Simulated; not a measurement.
# Pt3Mg3Nd3, r2SCAN: a self-consistent calculation at fixed positions

Program: an electronic-structure code (development build), plane waves with its own PAW datasets. The cell is a slab in vacuum. It was generated, and needn't be a real material.

## Input

Lengths are in Å, energies in eV and positions fractional. Keys for the starting density, mixing and convergence are left out.

```yaml
crystal:
  lattice:
    - [4.14904, 0.0, 0.0]
    - [0.000716, -7.549315, 0.0]
    - [0.0, 0.0, 16.605121]
  atoms:
    - { symbol: Pt, position: [0.584084, 0.417958, 0.181324] }
    - { symbol: Pt, position: [0.454936, 0.939449, 0.309749] }
    - { symbol: Mg, position: [0.480282, 0.835499, 0.156211] }
    - { symbol: Mg, position: [0.499501, 0.357965, 0.3717] }
    - { symbol: Mg, position: [0.502196, 0.187363, 0.044939] }
    - { symbol: Pt, position: [0.926157, 0.886802, 0.06977] }
    - { symbol: Nd, position: [0.884243, 0.659915, 0.267604] }
    - { symbol: Nd, position: [0.966006, 0.151382, 0.193002] }
    - { symbol: Nd, position: [0.991226, 0.50118, 0.043719] }
kpoints:
  mp_grid: { grid: [4, 3, 1], shift: [0.0, 0.0, 0.0] }
magnetization:
  spin_polarized: false
scf:
  occupations: { method: fermi_dirac }
  lower_state_search: standard
hamiltonian:
  pseudopotentials: { kind: paw }
  xc: r2scan
basis:
  ecutwfc: 500
```

## Result

- Free energy: -65417.9082 eV per cell, -7268.6565 eV per atom (its zero depends on the PAW datasets)
- Energy extrapolated to zero smearing: -65417.3282 eV per cell
- Valence electrons: 126
- k-points at the start of the run: 7
- Spin: not polarised

Electrons near each atom are the smooth valence density's integral over a sphere (radii in Å: Pt 1.40, Mg 1.40, Nd 1.40). The spheres may overlap, only waves up to 11 Å⁻¹ are summed, and the values aren't ionic charges.

| Atom | Electrons |
|---|---|
| Pt 1 | 17.16 |
| Pt 2 | 16.91 |
| Mg 3 | 9.32 |
| Mg 4 | 8.68 |
| Mg 5 | 8.94 |
| Pt 6 | 17.02 |
| Nd 7 | 11.62 |
| Nd 8 | 11.65 |
| Nd 9 | 11.54 |

Long-wave Fourier components of the smooth valence density, as the integral over the cell of the density times exp(-iG·r), in electrons:

| h k l | d, Å | Re | Im |
|---|---|---|---|
| 0 0 1 | 16.605 | 41.3 | -88.0 |
| 0 0 2 | 8.303 | -19.5 | -30.7 |
| 0 1 0 | 7.549 | 4.71 | 1.51 |
| 0 1 1 | 6.872 | 4.36 | -3.32 |
| 0 1 -1 | 6.872 | -1.38 | 4.85 |
| 0 1 2 | 5.585 | -1.35 | -4.38 |
| 0 1 -2 | 5.585 | -0.79 | -4.42 |
| 0 0 3 | 5.535 | 7.92 | -10.8 |
| 0 1 3 | 4.464 | 4.02 | 3.42 |
| 0 1 -3 | 4.464 | 11.5 | 9.46 |
| 0 0 4 | 4.151 | -0.45 | -19.1 |
| 1 0 0 | 4.149 | -12.4 | 16.9 |
| 1 0 1 | 4.025 | 27.2 | 25.0 |
| 1 0 -1 | 4.025 | 2.63 | -5.32 |

This state isn't known to be the ground state. Spin polarisation was switched off, and a magnetic state may lie much lower.
